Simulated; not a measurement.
# Br4F12, r2SCAN: a self-consistent calculation at fixed positions

Program: an electronic-structure code (development build), plane waves with its own PAW datasets. The cell is a known structure type with other elements put in, at an estimated volume. It was generated, and needn't be a real material.

## Input

Lengths are in Å, energies in eV and positions fractional. Keys for the starting density, mixing and convergence are left out.

```yaml
crystal:
  lattice:
    - [9.18292, 0.0, 0.0]
    - [0.0, 6.340588, 0.0]
    - [0.0, 0.0, 4.705986]
  atoms:
    - { symbol: Br, position: [0.1582, 0.25, 0.379] }
    - { symbol: Br, position: [0.3418, 0.75, 0.879] }
    - { symbol: Br, position: [0.6582, 0.25, 0.121] }
    - { symbol: Br, position: [0.8418, 0.75, 0.621] }
    - { symbol: F, position: [0.0422, 0.25, 0.101] }
    - { symbol: F, position: [0.4578, 0.75, 0.601] }
    - { symbol: F, position: [0.5422, 0.25, 0.399] }
    - { symbol: F, position: [0.9578, 0.75, 0.899] }
    - { symbol: F, position: [0.1517, 0.5315, 0.3634] }
    - { symbol: F, position: [0.3483, 0.4685, 0.8634] }
    - { symbol: F, position: [0.6517, 0.9685, 0.1366] }
    - { symbol: F, position: [0.8483, 0.0315, 0.6366] }
    - { symbol: F, position: [0.8483, 0.4685, 0.6366] }
    - { symbol: F, position: [0.6517, 0.5315, 0.1366] }
    - { symbol: F, position: [0.3483, 0.0315, 0.8634] }
    - { symbol: F, position: [0.1517, 0.9685, 0.3634] }
kpoints:
  mp_grid: { grid: [2, 3, 4], shift: [0.0, 0.0, 0.0] }
magnetization:
  spin_polarized: false
scf:
  occupations: { method: fermi_dirac, width: 0.011 }
  lower_state_search: "off"
hamiltonian:
  pseudopotentials: { kind: paw }
  xc: r2scan
basis:
  ecutwfc: 500
```

## Result

- Free energy: -20867.4747 eV per cell, -1304.2172 eV per atom (its zero depends on the PAW datasets)
- Energy extrapolated to zero smearing: -20867.4747 eV per cell
- Valence electrons: 112
- k-points at the start of the run: 12
- Spin: not polarised

Electrons near each atom are the smooth valence density's integral over a sphere (radii in Å: Br 1.40, F 0.96). The spheres may overlap, only waves up to 11 Å⁻¹ are summed, and the values aren't ionic charges.

| Atom | Electrons |
|---|---|
| Br 1 | 7.36 |
| Br 2 | 7.36 |
| Br 3 | 7.36 |
| Br 4 | 7.36 |
| F 5 | 6.75 |
| F 6 | 6.75 |
| F 7 | 6.75 |
| F 8 | 6.75 |
| F 9 | 6.74 |
| F 10 | 6.74 |
| F 11 | 6.74 |
| F 12 | 6.74 |
| F 13 | 6.74 |
| F 14 | 6.74 |
| F 15 | 6.74 |
| F 16 | 6.74 |

Long-wave Fourier components of the smooth valence density, as its integral over the cell times exp(-iG·r), in electrons:

| h k l | d, Å | Re | Im |
|---|---|---|---|
| 2 0 0 | 4.591 | -2.09 | 0.00 |
| 1 0 1 | 4.188 | -6.20 | 0.00 |
| 1 0 -1 | 4.188 | -6.20 | 0.00 |
| 0 1 1 | 3.779 | -16.7 | 0.00 |
| 0 1 -1 | 3.779 | 16.7 | 0.00 |
| 2 1 0 | 3.719 | -15.8 | 0.00 |
| 2 -1 0 | 3.719 | 15.8 | 0.00 |
| 1 1 1 | 3.495 | -1.87 | 0.00 |
| 1 1 -1 | 3.495 | -1.87 | 0.00 |
| 1 -1 1 | 3.495 | 1.87 | 0.00 |
| 1 -1 -1 | 3.495 | 1.87 | 0.00 |
| 2 0 1 | 3.286 | -46.1 | 0.00 |
| 2 0 -1 | 3.286 | 46.1 | 0.00 |
| 0 2 0 | 3.170 | 7.78 | 0.00 |

This state isn't known to be the ground state.
